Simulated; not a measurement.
# Pd2Sn2Er2, PBE: a self-consistent calculation at fixed positions

Program: an electronic-structure code (development build), plane waves with its own PAW datasets. The cell is a known structure type with other elements put in, at an estimated volume. It was generated, and needn't be a real material.

## Input

Lengths are in Å, energies in eV and positions fractional. Keys for the starting density, mixing and convergence are left out.

```yaml
crystal:
  lattice:
    - [3.988628, 0.0, 0.0]
    - [0.0, 3.988628, 0.0]
    - [0.0, 0.0, 7.254509]
  atoms:
    - { symbol: Pd, position: [0.75, 0.25, 0.0] }
    - { symbol: Pd, position: [0.25, 0.75, 0.0] }
    - { symbol: Sn, position: [0.25, 0.25, 0.6449] }
    - { symbol: Sn, position: [0.75, 0.75, 0.3551] }
    - { symbol: Er, position: [0.25, 0.25, 0.22864] }
    - { symbol: Er, position: [0.75, 0.75, 0.77136] }
kpoints:
  mp_grid: { grid: [5, 5, 3], shift: [0.0, 0.0, 0.5] }
magnetization:
  spin_polarized: false
scf:
  occupations: { method: fermi_dirac }
  lower_state_search: "off"
hamiltonian:
  pseudopotentials: { kind: paw }
  xc: pbe
basis:
  ecutwfc: 420
```

## Result

- Free energy: -50166.5999 eV per cell, -8361.1000 eV per atom (its zero depends on the PAW datasets)
- Energy extrapolated to zero smearing: -50166.1167 eV per cell
- Valence electrons: 108
- k-points at the start of the run: 12
- Spin: not polarised

Electrons near each atom are the smooth valence density's integral over a sphere (radii in Å: Pd 1.40, Sn 1.40, Er 1.40). The spheres may overlap, only waves up to 11 Å⁻¹ are summed, and the values aren't ionic charges.

| Atom | Electrons |
|---|---|
| Pd 1 | 17.61 |
| Pd 2 | 17.61 |
| Sn 3 | 12.35 |
| Sn 4 | 12.35 |
| Er 5 | 20.50 |
| Er 6 | 20.50 |

Long-wave Fourier components of the smooth valence density, as the integral over the cell of the density times exp(-iG·r), in electrons:

| h k l | d, Å | Re | Im |
|---|---|---|---|
| 0 0 1 | 7.255 | 23.2 | 0.00 |
| 0 0 2 | 3.627 | -9.52 | 0.00 |
| 0 1 1 | 3.495 | -17.1 | 0.00 |
| 0 1 -1 | 3.495 | 17.1 | 0.00 |
| 1 0 1 | 3.495 | -17.1 | 0.00 |
| 1 0 -1 | 3.495 | 17.1 | 0.00 |
| 1 1 0 | 2.820 | -21.1 | 0.00 |
| 1 -1 0 | 2.820 | 21.1 | 0.00 |
| 0 1 2 | 2.683 | -21.4 | 0.00 |
| 0 1 -2 | 2.683 | 21.4 | 0.00 |
| 1 0 2 | 2.683 | -21.4 | 0.00 |
| 1 0 -2 | 2.683 | 21.4 | 0.00 |
| 1 1 1 | 2.629 | 25.9 | 0.00 |
| 1 1 -1 | 2.629 | 25.9 | 0.00 |

This state isn't known to be the ground state. Spin polarisation was switched off, and a magnetic state may lie much lower.
